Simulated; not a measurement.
# Sc4Co4O12, PBE +U: a self-consistent calculation at fixed positions

Program: an electronic-structure code (development build), plane waves with its own PAW datasets. The cell is a known structure type with other elements put in, at an estimated volume. It was generated, and needn't be a real material.

## Input

Lengths are in Å, energies in eV and positions fractional. Keys for the starting density, mixing and convergence are left out.

```yaml
crystal:
  lattice:
    - [2.57378442, 4.45792471, 0.0]
    - [-2.57378442, 4.45792471, 0.0]
    - [0.0, -5.94389365, 9.20284449]
  atoms:
    - { symbol: Sc, position: [0.2105, 0.2105, 0.31575] }
    - { symbol: Sc, position: [0.2105, 0.2105, 0.81575] }
    - { symbol: Sc, position: [0.7105, 0.7105, 0.06575] }
    - { symbol: Sc, position: [0.7105, 0.7105, 0.56575] }
    - { symbol: Co, position: [0.0, 0.0, 0.0] }
    - { symbol: Co, position: [0.0, 0.0, 0.5] }
    - { symbol: Co, position: [0.5, 0.5, 0.25] }
    - { symbol: Co, position: [0.5, 0.5, 0.75] }
    - { symbol: O, position: [0.1205, 0.3997, 0.15675] }
    - { symbol: O, position: [0.1205, 0.3997, 0.65675] }
    - { symbol: O, position: [0.7933, 0.1205, 0.15675] }
    - { symbol: O, position: [0.7933, 0.1205, 0.65675] }
    - { symbol: O, position: [0.3997, 0.7933, 0.15675] }
    - { symbol: O, position: [0.3997, 0.7933, 0.65675] }
    - { symbol: O, position: [0.2933, 0.8997, 0.40675] }
    - { symbol: O, position: [0.2933, 0.8997, 0.90675] }
    - { symbol: O, position: [0.8997, 0.6205, 0.40675] }
    - { symbol: O, position: [0.8997, 0.6205, 0.90675] }
    - { symbol: O, position: [0.6205, 0.2933, 0.40675] }
    - { symbol: O, position: [0.6205, 0.2933, 0.90675] }
kpoints:
  mp_grid: { grid: [4, 4, 2], shift: [0.0, 0.0, 0.0] }
magnetization:
  spin_polarized: true
scf:
  occupations: { method: methfessel_paxton, width: 0.0195 }
hamiltonian:
  pseudopotentials: { kind: paw }
  xc: pbe
  hubbard:
    projectors: all-electron-ortho-atomic
    sites: [{ species: Co, l: d, u_eff: 6.89 }]
basis:
  ecutwfc: 420
```

## Result

- Free energy: -35858.8281 eV per cell, -1792.9414 eV per atom (its zero depends on the PAW datasets)
- Energy extrapolated to zero smearing: -35858.8281 eV per cell
- Valence electrons: 184
- k-points at the start of the run: 20 (the crystal's symmetry wasn't imposed)
- Spin: collinear
- Total spin moment of the cell: about 8.1 μB

Electrons near each atom are the smooth valence density's integral over a sphere (radii in Å: Sc 1.40, Co 1.39, O 0.95). The spheres may overlap, only waves up to 11 Å⁻¹ are summed, and the values aren't ionic charges. The spin moments are the program's own, from other spheres that don't overlap.

| Atom | Electrons | Spin moment, μB |
|---|---|---|
| Sc 1 | 10.20 | 0.01 |
| Sc 2 | 10.20 | 0.01 |
| Sc 3 | 10.20 | 0.01 |
| Sc 4 | 10.20 | 0.01 |
| Co 5 | 16.94 | 2.27 |
| Co 6 | 16.94 | 2.27 |
| Co 7 | 16.94 | 2.27 |
| Co 8 | 16.94 | 2.27 |
| O 9 | 5.72 | -0.16 |
| O 10 | 5.72 | -0.16 |
| O 11 | 5.72 | -0.16 |
| O 12 | 5.72 | -0.16 |
| O 13 | 5.72 | -0.16 |
| O 14 | 5.72 | -0.16 |
| O 15 | 5.72 | -0.16 |
| O 16 | 5.72 | -0.16 |
| O 17 | 5.72 | -0.16 |
| O 18 | 5.72 | -0.16 |
| O 19 | 5.72 | -0.16 |
| O 20 | 5.72 | -0.16 |

Long-wave Fourier components of the smooth valence density, as its integral over the cell times exp(-iG·r), in electrons:

| h k l | d, Å | Re | Im |
|---|---|---|---|
| 1 1 0 | 3.745 | 32.7 | -20.0 |
| 0 1 -2 | 3.745 | 32.7 | 20.0 |
| 1 0 -2 | 3.745 | 32.7 | 20.0 |
| 0 1 2 | 2.729 | 53.7 | 18.7 |
| 1 0 2 | 2.729 | 53.7 | 18.7 |
| 1 1 -4 | 2.729 | 53.7 | -18.7 |
| 1 -1 0 | 2.574 | 44.4 | 0.00 |
| 1 2 -2 | 2.574 | 44.4 | 0.00 |
| 2 1 -2 | 2.574 | 44.4 | 0.00 |
| 0 0 4 | 2.301 | 10.9 | 11.5 |
| 1 2 0 | 2.246 | 32.2 | -13.5 |
| 2 1 0 | 2.246 | -32.2 | 13.5 |
| 1 -1 2 | 2.246 | 32.2 | -13.5 |
| 1 -1 -2 | 2.246 | -32.2 | -13.5 |

This state isn't known to be the ground state.
